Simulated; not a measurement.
# S8Mn2Yb4, PBE: a self-consistent calculation at fixed positions

Program: an electronic-structure code (development build), plane waves with its own PAW datasets. The cell is strained, with displaced atoms. It was generated, and needn't be a real material.

## Input

Lengths are in Å, energies in eV and positions fractional. Keys for the starting density, mixing and convergence are left out.

```yaml
crystal:
  lattice:
    - [0.027582, 5.229849, 5.433499]
    - [5.376821, -0.051175, 5.512256]
    - [5.408626, 5.340411, -0.08298]
  atoms:
    - { symbol: S, position: [0.383125, 0.354762, 0.359828] }
    - { symbol: S, position: [0.362462, 0.854075, 0.892558] }
    - { symbol: S, position: [0.387772, 0.362403, 0.866442] }
    - { symbol: S, position: [0.840301, 0.386545, 0.87964] }
    - { symbol: S, position: [0.86038, 0.367349, 0.412781] }
    - { symbol: S, position: [0.914321, 0.859588, 0.861893] }
    - { symbol: S, position: [0.35591, 0.914255, 0.348588] }
    - { symbol: S, position: [0.830387, 0.909798, 0.37193] }
    - { symbol: Mn, position: [0.999348, 0.988337, 0.018474] }
    - { symbol: Mn, position: [0.284788, 0.249864, 0.264927] }
    - { symbol: Yb, position: [0.628946, 0.595114, 0.622628] }
    - { symbol: Yb, position: [0.130707, 0.583535, 0.664518] }
    - { symbol: Yb, position: [0.603365, 0.633886, 0.13059] }
    - { symbol: Yb, position: [0.613735, 0.112875, 0.651691] }
kpoints:
  mp_grid: { grid: [3, 3, 3], shift: [0.0, 0.0, 0.0] }
magnetization:
  spin_polarized: false
scf:
  occupations: { method: fermi_dirac }
  lower_state_search: "off"
hamiltonian:
  pseudopotentials: { kind: paw }
  xc: pbe
basis:
  ecutwfc: 420
```

## Result

- Free energy: -70207.3899 eV per cell, -5014.8136 eV per atom (its zero depends on the PAW datasets)
- Energy extrapolated to zero smearing: -70206.9592 eV per cell
- Valence electrons: 174
- k-points at the start of the run: 14
- Spin: not polarised

Electrons near each atom are the smooth valence density's integral over a sphere (radii in Å: S 1.32, Mn 1.40, Yb 1.40). The spheres may overlap, only waves up to 11 Å⁻¹ are summed, and the values aren't ionic charges.

| Atom | Electrons |
|---|---|
| S 1 | 5.89 |
| S 2 | 5.45 |
| S 3 | 5.53 |
| S 4 | 5.43 |
| S 5 | 5.42 |
| S 6 | 5.40 |
| S 7 | 5.38 |
| S 8 | 5.35 |
| Mn 9 | 14.43 |
| Mn 10 | 15.02 |
| Yb 11 | 22.26 |
| Yb 12 | 22.15 |
| Yb 13 | 22.10 |
| Yb 14 | 22.15 |

Long-wave Fourier components of the smooth valence density, as its integral over the cell times exp(-iG·r), in electrons:

| h k l | d, Å | Re | Im |
|---|---|---|---|
| 0 0 1 | 6.321 | -11.7 | 20.2 |
| 0 1 0 | 6.271 | -19.6 | 10.6 |
| 1 1 1 | 6.194 | -13.8 | -13.4 |
| 1 0 0 | 6.151 | -24.0 | 14.5 |
| 1 1 0 | 5.513 | -0.55 | 3.52 |
| 0 1 1 | 5.379 | 5.99 | 0.75 |
| 1 0 1 | 5.309 | 0.83 | 1.50 |
| 0 1 -1 | 3.882 | 21.1 | 16.3 |
| 1 0 -1 | 3.851 | 23.3 | -6.90 |
| 1 2 1 | 3.849 | 23.6 | -6.66 |
| 1 1 2 | 3.800 | 21.3 | -20.7 |
| 2 1 1 | 3.768 | 21.2 | -0.79 |
| 1 -1 0 | 3.757 | 22.4 | -1.35 |
| 1 1 -1 | 3.337 | 42.6 | -24.3 |

This state isn't known to be the ground state.
